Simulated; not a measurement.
# K2GeCl6, PBE: a self-consistent calculation at fixed positions

Program: an electronic-structure code (development build), plane waves with its own PAW datasets. The cell is a known structure type with other elements put in, then strained and with its atoms displaced. It was generated, and needn't be a real material.

## Input

Lengths are in Å, energies in eV and positions fractional. Keys for the starting density, mixing and convergence are left out.

```yaml
crystal:
  lattice:
    - [0.099741, 5.06595, 4.895428]
    - [5.083391, 0.011462, 4.983708]
    - [5.101503, 5.172342, -0.00665]
  atoms:
    - { symbol: K, position: [0.260338, 0.26763, 0.262315] }
    - { symbol: K, position: [0.759295, 0.752508, 0.743487] }
    - { symbol: Ge, position: [0.004469, 0.029013, 0.978574] }
    - { symbol: Cl, position: [0.783104, 0.271785, 0.206141] }
    - { symbol: Cl, position: [0.235986, 0.772832, 0.269106] }
    - { symbol: Cl, position: [0.256269, 0.701742, 0.773882] }
    - { symbol: Cl, position: [0.724957, 0.244095, 0.766727] }
    - { symbol: Cl, position: [0.248756, 0.232763, 0.736459] }
    - { symbol: Cl, position: [0.745502, 0.773336, 0.2264] }
kpoints:
  mp_grid: { grid: [3, 3, 3], shift: [0.0, 0.5, 0.0] }
magnetization:
  spin_polarized: false
scf:
  occupations: { method: fermi_dirac }
  lower_state_search: "off"
hamiltonian:
  pseudopotentials: { kind: paw }
  xc: pbe
total_charge: 1
basis:
  ecutwfc: 420
```

## Result

- Free energy: -13860.2184 eV per cell, -1540.0243 eV per atom (its zero depends on the PAW datasets)
- Energy extrapolated to zero smearing: -13860.0976 eV per cell
- Valence electrons: 73
- k-points at the start of the run: 14
- Spin: not polarised

Electrons near each atom are the smooth valence density's integral over a sphere (radii in Å: K 1.40, Ge 1.40, Cl 1.28). The spheres may overlap, only waves up to 11 Å⁻¹ are summed, and the values aren't ionic charges.

| Atom | Electrons |
|---|---|
| K 1 | 7.78 |
| K 2 | 7.77 |
| Ge 3 | 12.62 |
| Cl 4 | 6.10 |
| Cl 5 | 6.02 |
| Cl 6 | 6.00 |
| Cl 7 | 6.06 |
| Cl 8 | 6.15 |
| Cl 9 | 6.02 |

Long-wave Fourier components of the smooth valence density, as its integral over the cell times exp(-iG·r), in electrons:

| h k l | d, Å | Re | Im |
|---|---|---|---|
| 0 0 1 | 5.858 | 14.0 | 1.82 |
| 1 1 1 | 5.849 | 12.1 | -0.98 |
| 0 1 0 | 5.834 | 11.3 | -2.43 |
| 1 0 0 | 5.697 | 12.5 | -0.50 |
| 1 0 1 | 5.112 | 8.49 | 3.07 |
| 0 1 1 | 5.041 | 8.60 | -1.79 |
| 1 1 0 | 4.942 | 8.02 | -0.37 |
| 1 1 2 | 3.632 | 12.9 | 1.34 |
| 0 1 -1 | 3.587 | 12.2 | -2.98 |
| 1 2 1 | 3.559 | 12.9 | -7.47 |
| 1 -1 0 | 3.548 | 13.3 | 2.18 |
| 2 1 1 | 3.519 | 12.8 | -6.03 |
| 1 0 -1 | 3.500 | 13.3 | 2.10 |
| 1 0 2 | 3.101 | 13.9 | 2.31 |

This state isn't known to be the ground state.
